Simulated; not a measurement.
# Rh2Nb, a composed functional: a self-consistent calculation at fixed positions

Program: an electronic-structure code (development build), plane waves with its own PAW datasets. The cell is a known structure type with other elements put in, then strained and with its atoms displaced. It was generated, and needn't be a real material.

## Input

Lengths are in Å, energies in eV and positions fractional. Keys for the starting density, mixing and convergence are left out.

```yaml
crystal:
  lattice:
    - [-0.070441, 0.037693, 3.815056]
    - [2.681458, 0.03363, -0.049938]
    - [1.42673, 4.070125, -1.892146]
  atoms:
    - { symbol: Rh, position: [0.349989, 0.639944, 0.684984] }
    - { symbol: Rh, position: [0.68754, 0.309363, 0.344367] }
    - { symbol: Nb, position: [0.998514, 0.021943, 0.976666] }
kpoints:
  mp_grid: { grid: [3, 5, 3], shift: [0, 0, 0] }
magnetization:
  spin_polarized: false
scf:
  occupations: { method: fermi_dirac }
hamiltonian:
  pseudopotentials: { kind: paw }
  xc: { exchange: pbe, correlation: pbe, exx: { coeff: 0.163 } }
basis:
  ecutwfc: 420
```

## Result

The hybrid ran on the mesh above. Its free energy and density were then corrected to a 5×7×5 mesh, by adding the change that a PBE run showed between the two meshes.

- Free energy: -17361.5580 eV per cell, -5787.1860 eV per atom (its zero depends on the PAW datasets)
- Valence electrons: 47
- k-points at the start of the run: 23
- Spin: not polarised

Electrons near each atom are the smooth valence density's integral over a sphere (radii in Å: Rh 1.40, Nb 1.40). The spheres may overlap, only waves up to 11 Å⁻¹ are summed, and the values aren't ionic charges.

| Atom | Electrons |
|---|---|
| Rh 1 | 16.75 |
| Rh 2 | 16.66 |
| Nb 3 | 11.75 |

Long-wave Fourier components of the smooth valence density, as its integral over the cell times exp(-iG·r), in electrons:

| h k l | d, Å | Re | Im |
|---|---|---|---|
| 0 0 1 | 4.071 | -3.68 | 2.46 |
| 1 0 0 | 3.480 | -3.77 | 1.47 |
| 1 0 -1 | 3.426 | -4.93 | -0.75 |
| 0 1 1 | 2.565 | -3.91 | -0.59 |
| 0 1 0 | 2.526 | -3.76 | -2.22 |
| 1 0 1 | 2.233 | 19.6 | -2.55 |
| 1 -1 -1 | 2.232 | 19.8 | -2.87 |
| 1 0 -2 | 2.190 | 19.2 | -0.20 |
| 1 1 0 | 2.155 | 19.0 | 0.08 |
| 0 0 2 | 2.035 | -3.64 | 2.49 |
| 1 -1 -2 | 1.965 | -2.36 | 0.02 |
| 1 -1 0 | 1.949 | -2.73 | 2.29 |
| 0 1 2 | 1.931 | 15.9 | 0.19 |
| 1 1 1 | 1.930 | -2.86 | 0.38 |

This state isn't known to be the ground state.
